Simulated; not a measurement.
# Os2Pt6, PBE with spin-orbit coupling: a self-consistent calculation at fixed positions

Program: an electronic-structure code (development build), plane waves with its own PAW datasets. The cell is a known structure type with other elements put in, at an estimated volume. It was generated, and needn't be a real material.

## Input

Lengths are in Å, energies in eV and positions fractional. Keys for the starting density, mixing and convergence are left out.

```yaml
crystal:
  lattice:
    - [3.84356187, 0.0, 0.0]
    - [0.0, 3.84356187, 0.0]
    - [0.0, 0.0, 7.37012762]
  atoms:
    - { symbol: Os, position: [0.0, 0.0, 0.0], spin: 2, spin_axis: [0.0, 0.0, 1.0] }
    - { symbol: Os, position: [0.0, 0.0, 0.5], spin: 2, spin_axis: [0.0, 0.0, 1.0] }
    - { symbol: Pt, position: [0.5, 0.5, 0.0] }
    - { symbol: Pt, position: [0.5, 0.5, 0.5] }
    - { symbol: Pt, position: [0.0, 0.5, 0.25] }
    - { symbol: Pt, position: [0.0, 0.5, 0.75] }
    - { symbol: Pt, position: [0.5, 0.0, 0.25] }
    - { symbol: Pt, position: [0.5, 0.0, 0.75] }
kpoints:
  mp_grid: { grid: [5, 5, 3], shift: [0.5, 0.5, 0.5] }
magnetization:
  noncollinear: true
  spin_orbit: true
scf:
  occupations: { method: fermi_dirac, width: 0.0494 }
hamiltonian:
  pseudopotentials: { kind: paw_fr }
  xc: pbe
basis:
  ecutwfc: 420
```

## Result

- Free energy: -98170.2822 eV per cell, -12271.2853 eV per atom (its zero depends on the PAW datasets)
- Energy extrapolated to zero smearing: -98170.2366 eV per cell
- Valence electrons: 140
- k-points at the start of the run: 12
- Spin: spinor wavefunctions, with every site's spin moment under 0.01 μB

Electrons near each atom are the smooth valence density's integral over a sphere (radii in Å: Os 1.40, Pt 1.40). The spheres may overlap, only waves up to 11 Å⁻¹ are summed, and the values aren't ionic charges.

| Atom | Electrons |
|---|---|
| Os 1 | 15.15 |
| Os 2 | 15.15 |
| Pt 3 | 17.45 |
| Pt 4 | 17.45 |
| Pt 5 | 17.46 |
| Pt 6 | 17.46 |
| Pt 7 | 17.46 |
| Pt 8 | 17.46 |

Long-wave Fourier components of the smooth valence density, as its integral over the cell times exp(-iG·r), in electrons:

| h k l | d, Å | Re | Im |
|---|---|---|---|
| 0 1 0 | 3.844 | -3.75 | 0.00 |
| 1 0 0 | 3.844 | -3.75 | 0.00 |
| 0 0 2 | 3.685 | -3.75 | 0.00 |
| 1 1 0 | 2.718 | -3.35 | 0.00 |
| 1 -1 0 | 2.718 | -3.35 | 0.00 |
| 0 1 2 | 2.660 | -3.32 | 0.00 |
| 0 1 -2 | 2.660 | -3.32 | 0.00 |
| 1 0 2 | 2.660 | -3.32 | 0.00 |
| 1 0 -2 | 2.660 | -3.32 | 0.00 |
| 1 1 2 | 2.187 | 56.0 | 0.00 |
| 1 1 -2 | 2.187 | 56.0 | 0.00 |
| 1 -1 2 | 2.187 | 56.0 | 0.00 |
| 1 -1 -2 | 2.187 | 56.0 | 0.00 |
| 0 2 0 | 1.922 | 44.8 | 0.00 |

This state isn't known to be the ground state.
